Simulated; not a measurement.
# YGe2Al2, PBE: a self-consistent calculation at fixed positions

Program: an electronic-structure code (development build), plane waves with its own PAW datasets. The cell is disordered. It was generated, and needn't be a real material.

## Input

Lengths are in Å, energies in eV and positions fractional. Keys for the starting density, mixing and convergence are left out.

```yaml
crystal:
  lattice:
    - [4.734343, -0.066184, 1.100517]
    - [-0.474093, 4.293109, -0.50311]
    - [0.001691, 1.324999, 5.25831]
  atoms:
    - { symbol: "Y", position: [0.803165, 0.657158, 0.613233] }
    - { symbol: Ge, position: [0.405819, 0.831848, 0.306574] }
    - { symbol: Ge, position: [0.259974, 0.253324, 0.571689] }
    - { symbol: Al, position: [0.874826, 0.130296, 0.003169] }
    - { symbol: Al, position: [0.241705, 0.76119, 0.909393] }
kpoints:
  mp_grid: { grid: [4, 4, 4], shift: [0.5, 0.5, 0.5] }
magnetization:
  spin_polarized: false
scf:
  occupations: { method: fermi_dirac }
  lower_state_search: "off"
hamiltonian:
  pseudopotentials: { kind: paw }
  xc: pbe
basis:
  ecutwfc: 420
```

## Result

- Free energy: -13513.5329 eV per cell, -2702.7066 eV per atom (its zero depends on the PAW datasets)
- Energy extrapolated to zero smearing: -13513.4939 eV per cell
- Valence electrons: 45
- k-points at the start of the run: 32
- Spin: not polarised

Electrons near each atom are the smooth valence density's integral over a sphere (radii in Å: Y 1.40, Ge 1.40, Al 1.40). The spheres may overlap, only waves up to 11 Å⁻¹ are summed, and the values aren't ionic charges.

| Atom | Electrons |
|---|---|
| Y 1 | 8.93 |
| Ge 2 | 13.10 |
| Ge 3 | 13.07 |
| Al 4 | 2.06 |
| Al 5 | 2.18 |

Long-wave Fourier components of the smooth valence density, as its integral over the cell times exp(-iG·r), in electrons:

| h k l | d, Å | Re | Im |
|---|---|---|---|
| 0 0 1 | 5.220 | -18.1 | 0.23 |
| 1 0 0 | 4.669 | -6.80 | -11.5 |
| 0 1 0 | 4.242 | 2.36 | 4.94 |
| 1 0 1 | 3.988 | -1.56 | 16.9 |
| 0 1 1 | 3.598 | 11.1 | -4.75 |
| 1 -1 0 | 3.464 | 3.97 | 0.12 |
| 1 0 -1 | 3.127 | 6.43 | -1.86 |
| 0 1 -1 | 3.053 | -7.95 | 9.07 |
| 1 -1 1 | 2.944 | -1.47 | 16.2 |
| 1 1 0 | 2.892 | -12.7 | -9.89 |
| 1 1 1 | 2.868 | 4.16 | -4.20 |
| 1 -1 -1 | 2.832 | -14.7 | -11.5 |
| 0 0 2 | 2.610 | -0.29 | -5.35 |
| 1 0 2 | 2.554 | 5.93 | -6.69 |

This state isn't known to be the ground state.
